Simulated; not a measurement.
# Ca16O16, PBEsol +U: a self-consistent calculation at fixed positions

Program: an electronic-structure code (development build), plane waves with its own PAW datasets. The cell is a crystal's, with a point defect. It was generated, and needn't be a real material.

## Input

Lengths are in Å, energies in eV and positions fractional. Keys for the starting density, mixing and convergence are left out.

```yaml
crystal:
  lattice:
    - [-4.83725369, 4.83725369, 4.83725369]
    - [4.83725369, -4.83725369, 4.83725369]
    - [4.83725369, 4.83725369, -4.83725369]
  atoms:
    - { symbol: Ca, position: [0.991229947, 0.991229947, 0.0] }
    - { symbol: Ca, position: [0.991229947, 0.25, 0.741229947] }
    - { symbol: Ca, position: [0.0, 0.5, 0.5] }
    - { symbol: Ca, position: [0.0, 0.75, 0.25] }
    - { symbol: Ca, position: [0.25, 0.991229947, 0.741229947] }
    - { symbol: Ca, position: [0.25, 0.25, 0.5] }
    - { symbol: Ca, position: [0.25, 0.508770053, 0.258770053] }
    - { symbol: Ca, position: [0.25, 0.75, 0.0] }
    - { symbol: Ca, position: [0.5, 0.0, 0.5] }
    - { symbol: Ca, position: [0.508770053, 0.25, 0.258770053] }
    - { symbol: Ca, position: [0.508770053, 0.508770053, 0.0] }
    - { symbol: Ca, position: [0.5, 0.75, 0.75] }
    - { symbol: Ca, position: [0.75, 0.0, 0.25] }
    - { symbol: Ca, position: [0.75, 0.25, 0.0] }
    - { symbol: Ca, position: [0.75, 0.5, 0.75] }
    - { symbol: Ca, position: [0.75, 0.75, 0.5] }
    - { symbol: O, position: [0.5, 0.5, 0.5] }
    - { symbol: O, position: [0.5, 0.75, 0.25] }
    - { symbol: O, position: [0.5, 0.0, 0.0] }
    - { symbol: O, position: [0.5, 0.25, 0.75] }
    - { symbol: O, position: [0.75, 0.5, 0.25] }
    - { symbol: O, position: [0.75, 0.75, 0.0] }
    - { symbol: O, position: [0.75, 0.0, 0.75] }
    - { symbol: O, position: [0.75, 0.25, 0.5] }
    - { symbol: O, position: [0.0, 0.5, 0.0] }
    - { symbol: O, position: [0.0, 0.75, 0.75] }
    - { symbol: O, position: [0.0, 0.0, 0.5] }
    - { symbol: O, position: [0.0, 0.25, 0.25] }
    - { symbol: O, position: [0.25, 0.5, 0.75] }
    - { symbol: O, position: [0.25, 0.75, 0.5] }
    - { symbol: O, position: [0.25, 0.0, 0.25] }
    - { symbol: O, position: [0.25, 0.25, 0.0] }
kpoints:
  mp_grid: { grid: [3, 3, 3], shift: [0.5, 0.5, 0.5] }
magnetization:
  spin_polarized: true
  initial_magnetization: 1.0
scf:
  occupations: { method: fermi_dirac }
hamiltonian:
  pseudopotentials: { kind: paw }
  xc: pbesol
  hubbard:
    projectors: all-electron-ortho-atomic
    sites: [{ species: O, l: p, u_eff: 8.89 }]
basis:
  ecutwfc: 420
total_charge: 1
```

## Result

- Free energy: -37704.2934 eV per cell, -1178.2592 eV per atom (its zero depends on the PAW datasets)
- Energy extrapolated to zero smearing: -37704.2934 eV per cell
- Valence electrons: 255
- k-points at the start of the run: 14 (the crystal's symmetry wasn't imposed)
- Spin: collinear

Electrons near each atom are the smooth valence density's integral over a sphere (radii in Å: Ca 1.40, O 0.95). The spheres may overlap, only waves up to 11 Å⁻¹ are summed, and the values aren't ionic charges. The spin moments are the program's own, from other spheres that don't overlap.

| Atom | Electrons | Spin moment, μB |
|---|---|---|
| Ca 1 | 8.56 | 0.00 |
| Ca 2 | 8.55 | 0.00 |
| Ca 3 | 8.56 | 0.00 |
| Ca 4 | 8.56 | 0.00 |
| Ca 5 | 8.55 | 0.00 |
| Ca 6 | 8.56 | 0.00 |
| Ca 7 | 8.55 | 0.00 |
| Ca 8 | 8.56 | 0.00 |
| Ca 9 | 8.56 | 0.00 |
| Ca 10 | 8.55 | 0.00 |
| Ca 11 | 8.56 | 0.00 |
| Ca 12 | 8.56 | 0.00 |
| Ca 13 | 8.56 | 0.00 |
| Ca 14 | 8.56 | 0.00 |
| Ca 15 | 8.56 | 0.00 |
| Ca 16 | 8.56 | 0.00 |
| O 17 | 5.75 | 0.00 |
| O 18 | 5.75 | 0.00 |
| O 19 | 5.74 | 0.00 |
| O 20 | 5.75 | 0.00 |
| O 21 | 5.75 | 0.00 |
| O 22 | 5.76 | 0.00 |
| O 23 | 5.75 | 0.00 |
| O 24 | 5.76 | 0.00 |
| O 25 | 5.74 | 0.00 |
| O 26 | 5.75 | 0.00 |
| O 27 | 5.75 | 0.00 |
| O 28 | 5.75 | 0.00 |
| O 29 | 5.75 | 0.00 |
| O 30 | 5.76 | 0.00 |
| O 31 | 5.75 | 0.00 |
| O 32 | 5.47 | 0.89 |

Long-wave Fourier components of the smooth valence density, as its integral over the cell times exp(-iG·r), in electrons:

| h k l | d, Å | Re | Im |
|---|---|---|---|
| 0 0 1 | 6.841 | -2.21 | 0.00 |
| 0 1 0 | 6.841 | 0.00 | 2.20 |
| 0 1 -1 | 6.841 | 0.00 | 2.20 |
| 1 0 0 | 6.841 | 0.00 | 2.20 |
| 1 0 -1 | 6.841 | 0.00 | 2.20 |
| 1 -1 0 | 6.841 | -2.16 | 0.00 |
| 1 1 -1 | 4.837 | 0.43 | 0.00 |
| 1 -1 1 | 4.837 | -0.35 | 0.00 |
| 1 -1 -1 | 4.837 | -0.35 | 0.00 |
| 0 1 1 | 3.950 | 0.00 | 1.82 |
| 0 1 -2 | 3.950 | 0.00 | 1.82 |
| 0 2 -1 | 3.950 | 1.76 | 0.00 |
| 1 0 1 | 3.950 | 0.00 | 1.82 |
| 1 0 -2 | 3.950 | 0.00 | 1.82 |

This state isn't known to be the ground state.
